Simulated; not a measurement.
# Ca4B4, BLYP: a self-consistent calculation at fixed positions

Program: an electronic-structure code (development build), plane waves with its own PAW datasets. The cell is a known structure type with other elements put in, at an estimated volume, with no exact symmetry. It was generated, and needn't be a real material.

## Input

Lengths are in Å, energies in eV and positions fractional. Keys for the starting density, mixing and convergence are left out.

```yaml
crystal:
  lattice:
    - [3.99096133, -0.03850293, -0.02883147]
    - [2.05292052, -6.01942785, -0.04030176]
    - [0.04301306, -0.02588602, -5.99352877]
  atoms:
    - { symbol: Ca, position: [0.44924, 0.104606, 0.7562] }
    - { symbol: Ca, position: [0.55457, 0.887981, 0.254495] }
    - { symbol: B, position: [0.09818, 0.812697, 0.937281] }
    - { symbol: B, position: [0.904826, 0.19609, 0.444625] }
    - { symbol: B, position: [0.902567, 0.190362, 0.05797] }
    - { symbol: B, position: [0.09311, 0.801926, 0.558212] }
    - { symbol: Ca, position: [0.729237, 0.548475, 0.747009] }
    - { symbol: Ca, position: [0.28861, 0.453518, 0.244733] }
kpoints:
  mp_grid: { grid: [5, 3, 3], shift: [0.0, 0.0, 0.5] }
magnetization:
  spin_polarized: false
scf:
  occupations: { method: fermi_dirac }
  lower_state_search: "off"
hamiltonian:
  pseudopotentials: { kind: paw }
  xc: blyp
basis:
  ecutwfc: 420
```

## Result

- Free energy: -7912.2844 eV per cell, -989.0356 eV per atom (its zero depends on the PAW datasets)
- Energy extrapolated to zero smearing: -7912.1556 eV per cell
- Valence electrons: 52
- k-points at the start of the run: 23
- Spin: not polarised

Electrons near each atom are the smooth valence density's integral over a sphere (radii in Å: Ca 1.40, B 1.15). The spheres may overlap, only waves up to 11 Å⁻¹ are summed, and the values aren't ionic charges.

| Atom | Electrons |
|---|---|
| Ca 1 | 8.59 |
| Ca 2 | 8.58 |
| B 3 | 2.44 |
| B 4 | 2.41 |
| B 5 | 2.43 |
| B 6 | 2.44 |
| Ca 7 | 8.57 |
| Ca 8 | 8.57 |

Long-wave Fourier components of the smooth valence density, as its integral over the cell times exp(-iG·r), in electrons:

| h k l | d, Å | Re | Im |
|---|---|---|---|
| 0 1 0 | 5.999 | 0.64 | 0.40 |
| 0 0 1 | 5.993 | 0.16 | 0.12 |
| 0 1 1 | 4.258 | 2.09 | -0.18 |
| 0 1 -1 | 4.222 | -1.76 | -0.72 |
| 1 1 0 | 3.808 | -7.74 | -0.04 |
| 1 0 0 | 3.765 | -8.77 | 0.31 |
| 1 1 1 | 3.238 | 6.74 | -0.36 |
| 1 0 1 | 3.204 | -6.88 | 0.23 |
| 1 1 -1 | 3.191 | -6.55 | 1.09 |
| 1 0 -1 | 3.172 | 6.51 | -1.10 |
| 0 2 0 | 3.000 | 7.15 | 0.02 |
| 0 0 2 | 2.997 | -18.1 | 0.19 |
| 1 2 0 | 2.852 | -2.81 | -0.49 |
| 1 -1 0 | 2.798 | -2.16 | -0.08 |

This state isn't known to be the ground state.
